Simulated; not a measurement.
# FeO3Ba, PBE: a self-consistent calculation at fixed positions

Program: an electronic-structure code (development build), plane waves with its own PAW datasets. The cell is strained, with displaced atoms. It was generated, and needn't be a real material.

## Input

Lengths are in Å, energies in eV and positions fractional. Keys for the starting density, mixing and convergence are left out.

```yaml
crystal:
  lattice:
    - [4.036266, 0.034677, 0.026141]
    - [0.034677, 4.166466, 0.130473]
    - [0.026141, 0.130473, 4.094809]
  atoms:
    - { symbol: Fe, position: [0.472427, 0.499511, 0.492308] }
    - { symbol: O, position: [0.491067, 0.534295, 0.008261] }
    - { symbol: O, position: [0.004647, 0.513629, 0.516902] }
    - { symbol: O, position: [0.504815, 0.989388, 0.503124] }
    - { symbol: Ba, position: [0.006504, 0.003418, 0.989366] }
kpoints:
  mp_grid: { grid: [5, 4, 5], shift: [0.5, 0.5, 0.5] }
magnetization:
  spin_polarized: false
scf:
  occupations: { method: cold, width: 0.0247 }
  lower_state_search: "off"
hamiltonian:
  pseudopotentials: { kind: paw }
  xc: pbe
basis:
  ecutwfc: 420
```

## Result

- Free energy: -12132.8123 eV per cell, -2426.5625 eV per atom (its zero depends on the PAW datasets)
- Energy extrapolated to zero smearing: -12132.8124 eV per cell
- Valence electrons: 44
- k-points at the start of the run: 50
- Spin: not polarised

Electrons near each atom are the smooth valence density's integral over a sphere (radii in Å: Fe 1.40, O 0.95, Ba 1.40). The spheres may overlap, only waves up to 11 Å⁻¹ are summed, and the values aren't ionic charges.

| Atom | Electrons |
|---|---|
| Fe 1 | 15.86 |
| O 2 | 5.54 |
| O 3 | 5.56 |
| O 4 | 5.54 |
| Ba 5 | 7.38 |

Long-wave Fourier components of the smooth valence density, as the integral over the cell of the density times exp(-iG·r), in electrons:

| h k l | d, Å | Re | Im |
|---|---|---|---|
| 0 1 0 | 4.160 | -12.5 | 1.76 |
| 0 0 1 | 4.088 | -12.7 | 0.11 |
| 1 0 0 | 4.036 | -12.5 | -2.73 |
| 0 1 1 | 3.012 | 10.3 | 0.88 |
| 1 1 0 | 2.920 | 9.72 | 1.41 |
| 1 0 1 | 2.890 | 9.60 | 2.89 |
| 1 -1 0 | 2.873 | 9.47 | 3.17 |
| 1 0 -1 | 2.855 | 9.66 | 0.19 |
| 0 1 -1 | 2.828 | 9.64 | -0.35 |
| 1 1 1 | 2.438 | 3.65 | -3.81 |
| 1 -1 -1 | 2.390 | 3.18 | 0.13 |
| 1 1 -1 | 2.319 | 3.08 | -1.68 |
| 1 -1 1 | 2.313 | 3.13 | -1.83 |
| 0 2 0 | 2.080 | 18.9 | -1.41 |

This state isn't known to be the ground state. Spin polarisation was switched off, and a magnetic state may lie much lower.
